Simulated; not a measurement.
# CdSnI2S4, r2SCAN: a self-consistent calculation at fixed positions

Program: an electronic-structure code (development build), plane waves with its own PAW datasets. The cell is a known structure type with other elements put in, at an estimated volume. It was generated, and needn't be a real material.

## Input

Lengths are in Å, energies in eV and positions fractional. Keys for the starting density, mixing and convergence are left out.

```yaml
crystal:
  lattice:
    - [4.956694, 5.030922, 0.0]
    - [4.956694, -5.030922, 0.0]
    - [4.964277, 0.0, -4.993829]
  atoms:
    - { symbol: Cd, position: [0.0054, 0.9946, 0.5] }
    - { symbol: Sn, position: [0.25505, 0.74495, 0.0] }
    - { symbol: I, position: [0.7966, 0.2034, 0.0] }
    - { symbol: I, position: [0.5373, 0.4627, 0.5] }
    - { symbol: S, position: [0.6156, 0.8502, 0.9741] }
    - { symbol: S, position: [0.1498, 0.3844, 0.0259] }
    - { symbol: S, position: [0.3335, 0.0803, 0.5618] }
    - { symbol: S, position: [0.9197, 0.6665, 0.4382] }
kpoints:
  mp_grid: { grid: [3, 3, 4], shift: [0.0, 0.0, 0.5] }
magnetization:
  spin_polarized: false
scf:
  occupations: { method: fermi_dirac, width: 0.0777 }
  lower_state_search: "off"
hamiltonian:
  pseudopotentials: { kind: paw }
  xc: r2scan
basis:
  ecutwfc: 500
```

## Result

- Free energy: -32985.3148 eV per cell, -4123.1644 eV per atom (its zero depends on the PAW datasets)
- Energy extrapolated to zero smearing: -32985.2801 eV per cell
- Valence electrons: 92
- k-points at the start of the run: 12
- Spin: not polarised

Electrons near each atom are the smooth valence density's integral over a sphere (radii in Å: Cd 1.40, Sn 1.40, I 1.40, S 1.32). The spheres may overlap, only waves up to 11 Å⁻¹ are summed, and the values aren't ionic charges.

| Atom | Electrons |
|---|---|
| Cd 1 | 18.56 |
| Sn 2 | 12.13 |
| I 3 | 14.93 |
| I 4 | 14.91 |
| S 5 | 5.15 |
| S 6 | 5.15 |
| S 7 | 5.16 |
| S 8 | 5.16 |

Long-wave Fourier components of the smooth valence density, as its integral over the cell times exp(-iG·r), in electrons:

| h k l | d, Å | Re | Im |
|---|---|---|---|
| 0 1 1 | 5.769 | -0.83 | 3.03 |
| 1 0 1 | 5.769 | -0.83 | -3.03 |
| 0 1 0 | 5.763 | 8.41 | -2.56 |
| 1 0 0 | 5.763 | 8.41 | 2.56 |
| 1 -1 0 | 5.031 | 7.31 | 0.95 |
| 0 0 1 | 4.994 | -5.36 | 0.00 |
| 1 1 1 | 4.957 | -5.36 | 0.00 |
| 1 -1 1 | 3.544 | -42.7 | 25.5 |
| 1 -1 -1 | 3.544 | -42.7 | 25.5 |
| 0 2 1 | 3.531 | -44.2 | -0.46 |
| 2 0 1 | 3.531 | -44.2 | 0.46 |
| 1 1 2 | 3.521 | 34.7 | 0.00 |
| 1 1 0 | 3.515 | 34.6 | 0.00 |
| 1 -2 -1 | 3.028 | -12.4 | -4.98 |

This state isn't known to be the ground state.
